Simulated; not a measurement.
# Hf2Zn4, PBE: a self-consistent calculation at fixed positions

Program: an electronic-structure code (development build), plane waves with its own PAW datasets. The cell is strained, with displaced atoms. It was generated, and needn't be a real material.

## Input

Lengths are in Å, energies in eV and positions fractional. Keys for the starting density, mixing and convergence are left out.

```yaml
crystal:
  lattice:
    - [-0.015612, 3.619445, 3.595476]
    - [3.600579, 0.016901, 3.562963]
    - [3.657457, 3.64381, -0.039976]
  atoms:
    - { symbol: Hf, position: [0.984756, 0.034853, 0.986557] }
    - { symbol: Hf, position: [0.290335, 0.277754, 0.213077] }
    - { symbol: Zn, position: [0.65238, 0.613606, 0.611949] }
    - { symbol: Zn, position: [0.145204, 0.63162, 0.608745] }
    - { symbol: Zn, position: [0.573163, 0.678795, 0.167324] }
    - { symbol: Zn, position: [0.669708, 0.135351, 0.587997] }
kpoints:
  mp_grid: { grid: [4, 4, 4], shift: [0.5, 0.5, 0.0] }
magnetization:
  spin_polarized: false
scf:
  occupations: { method: fermi_dirac }
  lower_state_search: "off"
hamiltonian:
  pseudopotentials: { kind: paw }
  xc: pbe
basis:
  ecutwfc: 420
```

## Result

- Free energy: -44719.3530 eV per cell, -7453.2255 eV per atom (its zero depends on the PAW datasets)
- Energy extrapolated to zero smearing: -44719.2623 eV per cell
- Valence electrons: 100
- k-points at the start of the run: 32
- Spin: not polarised

Electrons near each atom are the smooth valence density's integral over a sphere (radii in Å: Hf 1.40, Zn 1.40). The spheres may overlap, only waves up to 11 Å⁻¹ are summed, and the values aren't ionic charges.

| Atom | Electrons |
|---|---|
| Hf 1 | 23.96 |
| Hf 2 | 24.01 |
| Zn 3 | 11.70 |
| Zn 4 | 11.69 |
| Zn 5 | 11.73 |
| Zn 6 | 11.66 |

Long-wave Fourier components of the smooth valence density, as its integral over the cell times exp(-iG·r), in electrons:

| h k l | d, Å | Re | Im |
|---|---|---|---|
| 0 0 1 | 4.226 | 6.86 | -9.28 |
| 1 0 0 | 4.189 | 2.20 | -4.83 |
| 1 1 1 | 4.164 | 8.13 | 8.98 |
| 0 1 0 | 4.139 | 4.75 | -9.74 |
| 0 1 1 | 3.636 | 5.60 | -5.41 |
| 1 0 1 | 3.623 | -1.96 | 3.95 |
| 1 1 0 | 3.599 | 5.26 | 5.04 |
| 1 0 -1 | 2.584 | 29.5 | -15.4 |
| 1 1 2 | 2.581 | 32.0 | 5.98 |
| 0 1 -1 | 2.556 | 29.1 | -9.04 |
| 1 -1 0 | 2.552 | 28.2 | 8.72 |
| 2 1 1 | 2.551 | 28.8 | -5.44 |
| 1 2 1 | 2.533 | 27.7 | -13.7 |
| 0 1 2 | 2.209 | 21.5 | 16.7 |

This state isn't known to be the ground state.
